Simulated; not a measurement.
# NH3, r2SCAN: a self-consistent calculation at fixed positions

Program: an electronic-structure code (development build), plane waves with its own PAW datasets. The system is an isolated atom, molecule or cluster in a periodic box.

## Input

Lengths are in Å, energies in eV and positions fractional. Keys for the starting density, mixing and convergence are left out.

```yaml
crystal:
  lattice:
    - [11.17115, 0.0, 0.0]
    - [0.0, 10.133305, 0.0]
    - [0.0, 0.0, 10.464595]
  atoms:
    - { symbol: "N", position: [0.478790277, 0.537581442, 0.52199836], spin: 1.0 }
    - { symbol: H, position: [0.448966957, 0.529206018, 0.432470627], spin: 0.0 }
    - { symbol: H, position: [0.566064812, 0.522222248, 0.528017203], spin: 0.0 }
    - { symbol: H, position: [0.433935188, 0.462418558, 0.567529373], spin: 0.0 }
kpoints:
  mp_grid: { grid: [1, 1, 1], shift: [0.0, 0.0, 0.0] }
magnetization:
  spin_polarized: true
scf:
  occupations: { method: fermi_dirac }
hamiltonian:
  pseudopotentials: { kind: paw }
  xc: r2scan
basis:
  ecutwfc: 500
total_charge: 1
```

## Result

- Free energy: -424.9097 eV per cell, -106.2274 eV per atom (its zero depends on the PAW datasets)
- Energy extrapolated to zero smearing: -424.9097 eV per cell
- Valence electrons: 7
- k-points at the start of the run: 1
- Spin: collinear
- Total spin moment of the cell: about 1.0 μB

Electrons near each atom are the smooth valence density's integral over a sphere (radii in Å: N 1.02, H 0.66). The spheres may overlap, only waves up to 11 Å⁻¹ are summed, and the values aren't ionic charges. The spin moments are the program's own, from other spheres that don't overlap.

| Atom | Electrons | Spin moment, μB |
|---|---|---|
| N 1 | 5.20 | 0.25 |
| H 2 | 0.96 | 0.00 |
| H 3 | 0.97 | 0.00 |
| H 4 | 0.90 | 0.00 |

Long-wave Fourier components of the smooth valence density, as its integral over the cell times exp(-iG·r), in electrons:

| h k l | d, Å | Re | Im |
|---|---|---|---|
| 1 0 0 | 11.171 | -6.64 | -0.84 |
| 0 0 1 | 10.465 | -6.62 | 0.77 |
| 0 1 0 | 10.133 | -6.62 | 1.16 |
| 1 0 1 | 7.637 | 6.35 | 0.06 |
| 1 0 -1 | 7.637 | 6.22 | 1.51 |
| 1 1 0 | 7.505 | 6.36 | -0.32 |
| 1 -1 0 | 7.505 | 6.19 | 1.92 |
| 0 1 1 | 7.280 | 6.22 | -1.84 |
| 0 1 -1 | 7.280 | 6.31 | -0.39 |
| 1 1 1 | 6.099 | -6.03 | 1.00 |
| 1 1 -1 | 6.099 | -6.01 | -0.33 |
| 1 -1 1 | 6.099 | -5.97 | -1.10 |
| 1 -1 -1 | 6.099 | -5.75 | -2.52 |
| 2 0 0 | 5.586 | 5.64 | 1.52 |

This state isn't known to be the ground state.
